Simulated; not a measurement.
# BaAs2Rh2F8, a composed functional: a self-consistent calculation at fixed positions

Program: an electronic-structure code (development build), plane waves with its own PAW datasets. The cell is a known structure type with other elements put in, then strained and with its atoms displaced. It was generated, and needn't be a real material.

## Input

Lengths are in Å, energies in eV and positions fractional. Keys for the starting density, mixing and convergence are left out.

```yaml
crystal:
  lattice:
    - [5.236409, 0.058619, -0.06405]
    - [-2.567439, 4.504562, 0.015226]
    - [-2.703218, 1.45111, 8.355221]
  atoms:
    - { symbol: Ba, position: [0.982358, 0.977662, 0.000364] }
    - { symbol: As, position: [0.461061, 0.589068, 0.283785] }
    - { symbol: As, position: [0.594357, 0.462374, 0.726491] }
    - { symbol: Rh, position: [0.167267, 0.835527, 0.483678] }
    - { symbol: Rh, position: [0.821887, 0.150283, 0.508714] }
    - { symbol: F, position: [0.354753, 0.5906, 0.058091] }
    - { symbol: F, position: [0.671078, 0.33112, 0.930398] }
    - { symbol: F, position: [0.43578, 0.233167, 0.333002] }
    - { symbol: F, position: [0.815091, 0.930797, 0.33479] }
    - { symbol: F, position: [0.129182, 0.580637, 0.327735] }
    - { symbol: F, position: [0.561429, 0.815223, 0.646735] }
    - { symbol: F, position: [0.220298, 0.109628, 0.650648] }
    - { symbol: F, position: [0.918495, 0.452391, 0.665657] }
kpoints:
  mp_grid: { grid: [4, 4, 2], shift: [0.5, 0.0, 0.0] }
magnetization:
  spin_polarized: false
scf:
  occupations: { method: fermi_dirac }
  lower_state_search: "off"
hamiltonian:
  pseudopotentials: { kind: paw }
  xc: { exchange: r2scan, correlation: pbe }
basis:
  ecutwfc: 500
```

## Result

- Free energy: -34988.6341 eV per cell, -2691.4334 eV per atom (its zero depends on the PAW datasets)
- Energy extrapolated to zero smearing: -34988.4583 eV per cell
- Valence electrons: 130
- k-points at the start of the run: 16
- Spin: not polarised

Electrons near each atom are the smooth valence density's integral over a sphere (radii in Å: Ba 1.40, As 1.40, Rh 1.40, F 0.96). The spheres may overlap, only waves up to 11 Å⁻¹ are summed, and the values aren't ionic charges.

| Atom | Electrons |
|---|---|
| Ba 1 | 7.28 |
| As 2 | 15.20 |
| As 3 | 15.02 |
| Rh 4 | 16.25 |
| Rh 5 | 16.28 |
| F 6 | 6.76 |
| F 7 | 6.84 |
| F 8 | 6.87 |
| F 9 | 6.82 |
| F 10 | 6.79 |
| F 11 | 6.86 |
| F 12 | 6.75 |
| F 13 | 6.75 |

Long-wave Fourier components of the smooth valence density, as its integral over the cell times exp(-iG·r), in electrons:

| h k l | d, Å | Re | Im |
|---|---|---|---|
| 0 0 1 | 8.327 | -37.5 | -1.03 |
| 1 0 0 | 4.483 | -8.19 | 3.47 |
| 0 1 0 | 4.466 | -7.58 | 2.42 |
| 1 -1 -1 | 4.433 | -6.21 | 2.64 |
| 1 0 -1 | 4.333 | 6.20 | -0.25 |
| 0 1 1 | 4.252 | -1.03 | -3.60 |
| 1 -1 0 | 4.202 | 5.00 | 1.65 |
| 0 0 2 | 4.163 | 1.88 | 1.87 |
| 0 1 -1 | 3.681 | -27.8 | -1.10 |
| 1 -1 -2 | 3.676 | -27.9 | 2.98 |
| 1 0 1 | 3.649 | -24.5 | 2.35 |
| 1 0 -2 | 3.417 | 27.4 | -1.41 |
| 0 1 2 | 3.345 | 30.1 | -1.98 |
| 1 -1 1 | 3.311 | 27.3 | -3.17 |

This state isn't known to be the ground state.
